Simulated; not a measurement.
# Bi4MnS7, a composed functional +U: a self-consistent calculation at fixed positions

Program: an electronic-structure code (development build), plane waves with its own PAW datasets. The cell matches entry 4508260 of the Crystallography Open Database, at 0.982 times its volume per atom.

## Input

Lengths are in Å, energies in eV and positions fractional. Keys for the starting density, mixing and convergence are left out.

```yaml
crystal:
  lattice:
    - [0.0, 3.946005, 0.0]
    - [6.418967, -1.973002, 0.0]
    - [2.994978, 0.0, -11.371709]
  atoms:
    - { symbol: Bi, position: [0.12159, 0.24318, 0.07234] }
    - { symbol: Bi, position: [0.87841, 0.75682, 0.92766] }
    - { symbol: Bi, position: [0.3212, 0.6424, 0.33743] }
    - { symbol: Bi, position: [0.6788, 0.3576, 0.66257] }
    - { symbol: Mn, position: [0.0, 0.0, 0.5] }
    - { symbol: S, position: [0.969, 0.938, 0.3005] }
    - { symbol: S, position: [0.031, 0.062, 0.6995] }
    - { symbol: S, position: [0.2574, 0.5148, 0.8559] }
    - { symbol: S, position: [0.7426, 0.4852, 0.1441] }
    - { symbol: S, position: [0.351, 0.702, 0.5473] }
    - { symbol: S, position: [0.649, 0.298, 0.4527] }
    - { symbol: S, position: [0.5, 0.0, 0.0] }
kpoints:
  mp_grid: { grid: [5, 3, 2], shift: [0.5, 0.0, 0.5] }
magnetization:
  spin_polarized: false
scf:
  occupations: { method: fermi_dirac }
  lower_state_search: "off"
hamiltonian:
  pseudopotentials: { kind: paw }
  xc: { exchange: r2scan, correlation: pbe }
  hubbard:
    projectors: all-electron-ortho-atomic
    sites: [{ species: Mn, l: d, u_eff: 6.8 }]
basis:
  ecutwfc: 500
```

## Result

- Free energy: -59881.9059 eV per cell, -4990.1588 eV per atom (its zero depends on the PAW datasets)
- Energy extrapolated to zero smearing: -59881.8319 eV per cell
- Valence electrons: 117
- k-points at the start of the run: 15
- Spin: not polarised

Electrons near each atom are the smooth valence density's integral over a sphere (radii in Å: Bi 1.40, Mn 1.40, S 1.32). The spheres may overlap, only waves up to 11 Å⁻¹ are summed, and the values aren't ionic charges.

| Atom | Electrons |
|---|---|
| Bi 1 | 12.61 |
| Bi 2 | 12.61 |
| Bi 3 | 12.60 |
| Bi 4 | 12.60 |
| Mn 5 | 13.99 |
| S 6 | 5.37 |
| S 7 | 5.37 |
| S 8 | 5.32 |
| S 9 | 5.32 |
| S 10 | 5.34 |
| S 11 | 5.34 |
| S 12 | 5.36 |

Eigenvalues of the Hubbard occupation matrices (for one spin):

- Mn 5 3d: 0.06 0.09 0.68 0.99 0.99

Long-wave Fourier components of the smooth valence density, as its integral over the cell times exp(-iG·r), in electrons:

| h k l | d, Å | Re | Im |
|---|---|---|---|
| 0 0 1 | 11.372 | -5.62 | 0.00 |
| 0 1 0 | 6.207 | 0.37 | 0.00 |
| 0 1 1 | 6.146 | 0.09 | 0.00 |
| 0 0 2 | 5.686 | 19.9 | 0.00 |
| 0 1 -1 | 4.944 | -10.8 | 0.00 |
| 0 1 2 | 4.853 | -13.7 | 0.00 |
| 0 0 3 | 3.791 | 9.71 | 0.00 |
| 1 0 0 | 3.761 | 16.0 | 0.00 |
| 1 -1 0 | 3.761 | 16.0 | 0.00 |
| 0 1 -2 | 3.745 | 42.2 | 0.00 |
| 0 1 3 | 3.679 | -30.8 | 0.00 |
| 1 -1 -1 | 3.655 | -8.67 | 0.00 |
| 1 0 1 | 3.655 | -8.67 | 0.00 |
| 1 0 -1 | 3.491 | 14.0 | 0.00 |

A later search on this cell and these settings reached a state 12 meV per atom lower, so the state above isn't the ground state.
